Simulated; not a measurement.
# Ir2Co3Pt, r2SCAN with spin-orbit coupling: a self-consistent calculation at fixed positions

Program: an electronic-structure code (development build), plane waves with its own PAW datasets. The cell is a known structure type with other elements put in, at an estimated volume. It was generated, and needn't be a real material.

## Input

Lengths are in Å, energies in eV and positions fractional. Keys for the starting density, mixing and convergence are left out.

```yaml
crystal:
  lattice:
    - [2.524691, 4.37289, 0.0]
    - [-2.524691, 4.37289, 0.0]
    - [0.0, 0.0, 3.167339]
  atoms:
    - { symbol: Ir, position: [0.3333, 0.3334, 0.0] }
    - { symbol: Ir, position: [0.6666, 0.6667, 0.0] }
    - { symbol: Co, position: [0.5, 0.5, 0.5] }
    - { symbol: Co, position: [0.5, 0.0, 0.5] }
    - { symbol: Co, position: [0.0, 0.5, 0.5] }
    - { symbol: Pt, position: [0.0, 0.0, 0.0] }
kpoints:
  mp_grid: { grid: [4, 4, 6], shift: [0.0, 0.0, 0.5] }
magnetization:
  noncollinear: true
  spin_orbit: true
scf:
  occupations: { method: fermi_dirac, width: 0.1055 }
hamiltonian:
  pseudopotentials: { kind: paw_fr }
  xc: r2scan
basis:
  ecutwfc: 500
```

## Result

- Free energy: -51739.1250 eV per cell, -8623.1875 eV per atom (its zero depends on the PAW datasets)
- Energy extrapolated to zero smearing: -51738.9655 eV per cell
- Valence electrons: 103
- k-points at the start of the run: 21
- Spin: spinor wavefunctions, with every site's spin moment under 0.01 μB

Electrons near each atom are the smooth valence density's integral over a sphere (radii in Å: Ir 1.40, Co 1.39, Pt 1.40). The spheres may overlap, only waves up to 11 Å⁻¹ are summed, and the values aren't ionic charges.

| Atom | Electrons |
|---|---|
| Ir 1 | 17.34 |
| Ir 2 | 17.34 |
| Co 3 | 18.59 |
| Co 4 | 18.58 |
| Co 5 | 18.58 |
| Pt 6 | 16.86 |

Long-wave Fourier components of the smooth valence density, as its integral over the cell times exp(-iG·r), in electrons:

| h k l | d, Å | Re | Im |
|---|---|---|---|
| 0 1 0 | 4.373 | -13.6 | 0.00 |
| 1 0 0 | 4.373 | -13.6 | 0.00 |
| 1 1 0 | 4.373 | -13.6 | 0.00 |
| 0 0 1 | 3.167 | -6.62 | 0.00 |
| 0 1 1 | 2.565 | 12.4 | 0.00 |
| 0 1 -1 | 2.565 | 12.4 | 0.00 |
| 1 0 1 | 2.565 | 12.4 | 0.00 |
| 1 0 -1 | 2.565 | 12.4 | 0.00 |
| 1 1 1 | 2.565 | 12.4 | 0.00 |
| 1 1 -1 | 2.565 | 12.4 | 0.00 |
| 1 -1 0 | 2.525 | 14.0 | 0.01 |
| 1 2 0 | 2.525 | 14.0 | -0.01 |
| 2 1 0 | 2.525 | 14.0 | 0.01 |
| 0 2 0 | 2.186 | 31.8 | 0.00 |

A later search on this cell and these settings reached a state 71 meV per atom lower, so the state above isn't the ground state.
